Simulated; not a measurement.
# SrFeO2, a composed functional: a self-consistent calculation at fixed positions

Program: an electronic-structure code (development build), plane waves with its own PAW datasets. The cell is strained, with displaced atoms. It was generated, and needn't be a real material.

## Input

Lengths are in Å, energies in eV and positions fractional. Keys for the starting density, mixing and convergence are left out.

```yaml
crystal:
  lattice:
    - [3.74117, 0.098798, -0.092822]
    - [0.098798, 4.08469, 0.065058]
    - [-0.080815, 0.056643, 3.382069]
  atoms:
    - { symbol: Sr, position: [0.493849, 0.48508, 0.504374] }
    - { symbol: Fe, position: [0.002495, 0.991292, 0.020637], spin: 4.0 }
    - { symbol: O, position: [0.518507, 0.017, 0.017525] }
    - { symbol: O, position: [0.011228, 0.504516, 0.009752] }
kpoints:
  mp_grid: { grid: [5, 5, 5], shift: [0, 0, 0] }
magnetization:
  spin_polarized: true
scf:
  occupations: { method: fermi_dirac }
hamiltonian:
  pseudopotentials: { kind: paw }
  xc: { preset: r2scan0, exx: 0.094 }
basis:
  ecutwfc: 500
```

## Result

- Free energy: -9180.4030 eV per cell, -2295.1008 eV per atom (its zero depends on the PAW datasets)
- Energy extrapolated to zero smearing: -9180.4007 eV per cell
- Valence electrons: 38
- k-points at the start of the run: 63
- Spin: collinear
- Total spin moment of the cell: about 4.0 μB

Electrons near each atom are the smooth valence density's integral over a sphere (radii in Å: Sr 1.40, Fe 1.40, O 0.95). The spheres may overlap, only waves up to 11 Å⁻¹ are summed, and the values aren't ionic charges. The spin moments are the program's own, from other spheres that don't overlap.

| Atom | Electrons | Spin moment, μB |
|---|---|---|
| Sr 1 | 8.19 | -0.01 |
| Fe 2 | 16.05 | 3.27 |
| O 3 | 5.82 | 0.17 |
| O 4 | 5.77 | 0.18 |

Long-wave Fourier components of the smooth valence density, as its integral over the cell times exp(-iG·r), in electrons:

| h k l | d, Å | Re | Im |
|---|---|---|---|
| 0 1 0 | 4.079 | 6.59 | -0.29 |
| 1 0 0 | 3.734 | 6.70 | -0.18 |
| 0 0 1 | 3.378 | 16.3 | -2.23 |
| 1 1 0 | 2.828 | 6.58 | 2.44 |
| 1 -1 0 | 2.686 | 6.20 | -0.75 |
| 0 1 1 | 2.647 | 14.3 | -1.05 |
| 1 0 -1 | 2.570 | 14.0 | 1.40 |
| 0 1 -1 | 2.558 | 13.7 | 2.20 |
| 1 0 1 | 2.445 | 13.3 | -1.04 |
| 1 1 -1 | 2.183 | -0.70 | 1.60 |
| 1 -1 -1 | 2.165 | -0.54 | 0.21 |
| 1 1 1 | 2.154 | -0.32 | 0.55 |
| 1 -1 1 | 2.045 | -0.30 | -0.79 |
| 0 2 0 | 2.039 | 17.3 | 0.55 |

This state isn't known to be the ground state. A hybrid can settle in a wrong state on a partly filled d or f shell, so these values are doubtful.
